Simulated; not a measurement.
# V2F4, r2SCAN: a self-consistent calculation at fixed positions

Program: an electronic-structure code (development build), plane waves with its own PAW datasets. The cell is a known structure type with other elements put in, at an estimated volume. It was generated, and needn't be a real material.

## Input

Lengths are in Å, energies in eV and positions fractional. Keys for the starting density, mixing and convergence are left out.

```yaml
crystal:
  lattice:
    - [4.97904358, 0.0, 0.0]
    - [0.0, 4.97904358, 0.0]
    - [0.0, 0.0, 3.27298265]
  atoms:
    - { symbol: V, position: [0.0, 0.0, 0.0], spin: 3.0 }
    - { symbol: V, position: [0.5, 0.5, 0.5], spin: 3.0 }
    - { symbol: F, position: [0.304, 0.304, 0.0] }
    - { symbol: F, position: [0.696, 0.696, 0.0] }
    - { symbol: F, position: [0.804, 0.196, 0.5] }
    - { symbol: F, position: [0.196, 0.804, 0.5] }
kpoints:
  mp_grid: { grid: [4, 4, 6], shift: [0.5, 0.5, 0.5] }
magnetization:
  spin_polarized: true
scf:
  occupations: { method: fermi_dirac, width: 0.0107 }
hamiltonian:
  pseudopotentials: { kind: paw }
  xc: r2scan
basis:
  ecutwfc: 500
```

## Result

- Free energy: -9079.6057 eV per cell, -1513.2676 eV per atom (its zero depends on the PAW datasets)
- Energy extrapolated to zero smearing: -9079.6057 eV per cell
- Valence electrons: 54
- k-points at the start of the run: 9
- Spin: collinear
- Total spin moment of the cell: about 6.0 μB

Electrons near each atom are the smooth valence density's integral over a sphere (radii in Å: V 1.40, F 0.96). The spheres may overlap, only waves up to 11 Å⁻¹ are summed, and the values aren't ionic charges. The spin moments are the program's own, from other spheres that don't overlap.

| Atom | Electrons | Spin moment, μB |
|---|---|---|
| V 1 | 11.98 | 2.34 |
| V 2 | 11.98 | 2.34 |
| F 3 | 6.75 | 0.03 |
| F 4 | 6.75 | 0.03 |
| F 5 | 6.75 | 0.03 |
| F 6 | 6.75 | 0.03 |

Long-wave Fourier components of the smooth valence density, as its integral over the cell times exp(-iG·r), in electrons:

| h k l | d, Å | Re | Im |
|---|---|---|---|
| 1 1 0 | 3.521 | 20.9 | 0.00 |
| 1 -1 0 | 3.521 | 20.9 | 0.00 |
| 0 1 1 | 2.735 | 8.76 | 0.00 |
| 0 1 -1 | 2.735 | 8.76 | 0.00 |
| 1 0 1 | 2.735 | 8.76 | 0.00 |
| 1 0 -1 | 2.735 | 8.76 | 0.00 |
| 0 2 0 | 2.490 | -0.58 | 0.00 |
| 2 0 0 | 2.490 | -0.58 | 0.00 |
| 1 1 1 | 2.397 | -16.9 | 0.00 |
| 1 1 -1 | 2.397 | -16.9 | 0.00 |
| 1 -1 1 | 2.397 | 16.9 | 0.00 |
| 1 -1 -1 | 2.397 | 16.9 | 0.00 |
| 1 2 0 | 2.227 | 10.6 | 0.00 |
| 1 -2 0 | 2.227 | -10.6 | 0.00 |

This state isn't known to be the ground state.
